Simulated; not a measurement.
# Fe4Yb4Ge4, PBE: a self-consistent calculation at fixed positions

Program: an electronic-structure code (development build), plane waves with its own PAW datasets. The cell matches entry 1521961 of the Crystallography Open Database, at 0.988 times its volume per atom.

## Input

Lengths are in Å, energies in eV and positions fractional. Keys for the starting density, mixing and convergence are left out.

```yaml
crystal:
  lattice:
    - [9.3610053, 1.94415677, -5.30026736]
    - [5.28219029, -1.94415677, 0.0]
    - [1.20337528, 1.94415677, 5.30026736]
  atoms:
    - { symbol: Fe, position: [0.30362, 0.19929, 0.89567] }
    - { symbol: Fe, position: [0.80362, 0.19929, 0.39567] }
    - { symbol: Fe, position: [0.19638, 0.80071, 0.60433] }
    - { symbol: Fe, position: [0.69638, 0.80071, 0.10433] }
    - { symbol: Yb, position: [0.10907, 0.4405, 0.33143] }
    - { symbol: Yb, position: [0.60907, 0.4405, 0.83143] }
    - { symbol: Yb, position: [0.39093, 0.5595, 0.16857] }
    - { symbol: Yb, position: [0.89093, 0.5595, 0.66857] }
    - { symbol: Ge, position: [0.48015, 0.15497, 0.67482] }
    - { symbol: Ge, position: [0.98015, 0.15497, 0.17482] }
    - { symbol: Ge, position: [0.01985, 0.84503, 0.82518] }
    - { symbol: Ge, position: [0.51985, 0.84503, 0.32518] }
kpoints:
  mp_grid: { grid: [3, 5, 4], shift: [0.0, 0.0, 0.5] }
magnetization:
  spin_polarized: true
scf:
  occupations: { method: gaussian, width: 0.155 }
hamiltonian:
  pseudopotentials: { kind: paw }
  xc: pbe
basis:
  ecutwfc: 420
```

## Result

- Free energy: -90284.7285 eV per cell, -7523.7274 eV per atom (its zero depends on the PAW datasets)
- Energy extrapolated to zero smearing: -90284.6307 eV per cell
- Valence electrons: 216
- k-points at the start of the run: 30
- Spin: collinear

Electrons near each atom are the smooth valence density's integral over a sphere (radii in Å: Fe 1.40, Yb 1.40, Ge 1.40). The spheres may overlap, only waves up to 11 Å⁻¹ are summed, and the values aren't ionic charges. The spin moments are the program's own, from other spheres that don't overlap.

| Atom | Electrons | Spin moment, μB |
|---|---|---|
| Fe 1 | 15.72 | 1.88 |
| Fe 2 | 15.72 | 1.88 |
| Fe 3 | 15.72 | 1.88 |
| Fe 4 | 15.72 | 1.88 |
| Yb 5 | 22.10 | 0.12 |
| Yb 6 | 22.10 | 0.12 |
| Yb 7 | 22.10 | 0.12 |
| Yb 8 | 22.10 | 0.12 |
| Ge 9 | 13.32 | -0.04 |
| Ge 10 | 13.32 | -0.04 |
| Ge 11 | 13.32 | -0.04 |
| Ge 12 | 13.32 | -0.04 |

Long-wave Fourier components of the smooth valence density, as its integral over the cell times exp(-iG·r), in electrons:

| h k l | d, Å | Re | Im |
|---|---|---|---|
| 1 0 -1 | 5.300 | -16.7 | 0.00 |
| 2 1 0 | 5.151 | 11.1 | 0.00 |
| 1 1 1 | 4.186 | -3.04 | 0.00 |
| 1 0 1 | 3.526 | -27.3 | 0.00 |
| 0 1 0 | 3.526 | -27.3 | 0.00 |
| 2 0 0 | 3.361 | 15.7 | 0.00 |
| 1 1 -1 | 3.361 | 15.7 | 0.00 |
| 3 1 -1 | 3.343 | -17.4 | 0.00 |
| 2 0 -2 | 2.650 | -67.7 | 0.00 |
| 0 0 2 | 2.640 | -41.7 | 0.00 |
| 1 -1 -1 | 2.640 | -41.7 | 0.00 |
| 0 1 2 | 2.603 | 53.6 | 0.00 |
| 3 1 1 | 2.602 | 85.7 | 0.00 |
| 2 2 0 | 2.602 | 85.7 | 0.00 |

This state isn't known to be the ground state.
